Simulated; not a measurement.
# AuIr2N2, PBE: a self-consistent calculation at fixed positions

Program: an electronic-structure code (development build), plane waves with its own PAW datasets. The cell is a known structure type with other elements put in, then strained and with its atoms displaced. It was generated, and needn't be a real material.

## Input

Lengths are in Å, energies in eV and positions fractional. Keys for the starting density, mixing and convergence are left out.

```yaml
crystal:
  lattice:
    - [0.012436, 3.52227, -0.017032]
    - [3.70333, 0.012436, 0.053832]
    - [1.792056, 1.788181, -4.294599]
  atoms:
    - { symbol: Au, position: [0.043791, 0.992049, 0.983558] }
    - { symbol: Ir, position: [0.717807, 0.265111, 0.488857] }
    - { symbol: Ir, position: [0.281721, 0.668621, 0.534215] }
    - { symbol: "N", position: [0.381148, 0.365587, 0.24513] }
    - { symbol: "N", position: [0.576126, 0.606407, 0.73885] }
kpoints:
  mp_grid: { grid: [6, 5, 4], shift: [0.0, 0.5, 0.0] }
magnetization:
  spin_polarized: false
scf:
  occupations: { method: cold, width: 0.0147 }
  lower_state_search: "off"
hamiltonian:
  pseudopotentials: { kind: paw }
  xc: pbe
basis:
  ecutwfc: 420
```

## Result

- Free energy: -37777.1422 eV per cell, -7555.4284 eV per atom (its zero depends on the PAW datasets)
- Energy extrapolated to zero smearing: -37777.1422 eV per cell
- Valence electrons: 63
- k-points at the start of the run: 62
- Spin: not polarised

Electrons near each atom are the smooth valence density's integral over a sphere (radii in Å: Au 1.40, Ir 1.40, N 1.02). The spheres may overlap, only waves up to 11 Å⁻¹ are summed, and the values aren't ionic charges.

| Atom | Electrons |
|---|---|
| Au 1 | 18.05 |
| Ir 2 | 17.09 |
| Ir 3 | 17.53 |
| N 4 | 4.88 |
| N 5 | 5.34 |

Long-wave Fourier components of the smooth valence density, as its integral over the cell times exp(-iG·r), in electrons:

| h k l | d, Å | Re | Im |
|---|---|---|---|
| 0 0 1 | 4.311 | -10.7 | 3.37 |
| 0 1 0 | 3.439 | 1.19 | -1.24 |
| 0 1 1 | 3.365 | 11.4 | 1.79 |
| 1 0 1 | 3.272 | 15.8 | -3.36 |
| 1 0 0 | 3.249 | 2.01 | -4.12 |
| 1 1 1 | 2.561 | -1.22 | -1.98 |
| 1 -1 0 | 2.543 | 0.89 | 0.06 |
| 0 1 -1 | 2.304 | 18.2 | 1.40 |
| 0 1 2 | 2.238 | 11.3 | 2.81 |
| 1 0 2 | 2.238 | 5.73 | 1.31 |
| 1 -1 1 | 2.217 | 17.8 | -4.91 |
| 1 0 -1 | 2.216 | 11.3 | -2.79 |
| 1 1 0 | 2.215 | 22.2 | 1.07 |
| 1 1 2 | 2.189 | 20.4 | 0.34 |

This state isn't known to be the ground state.
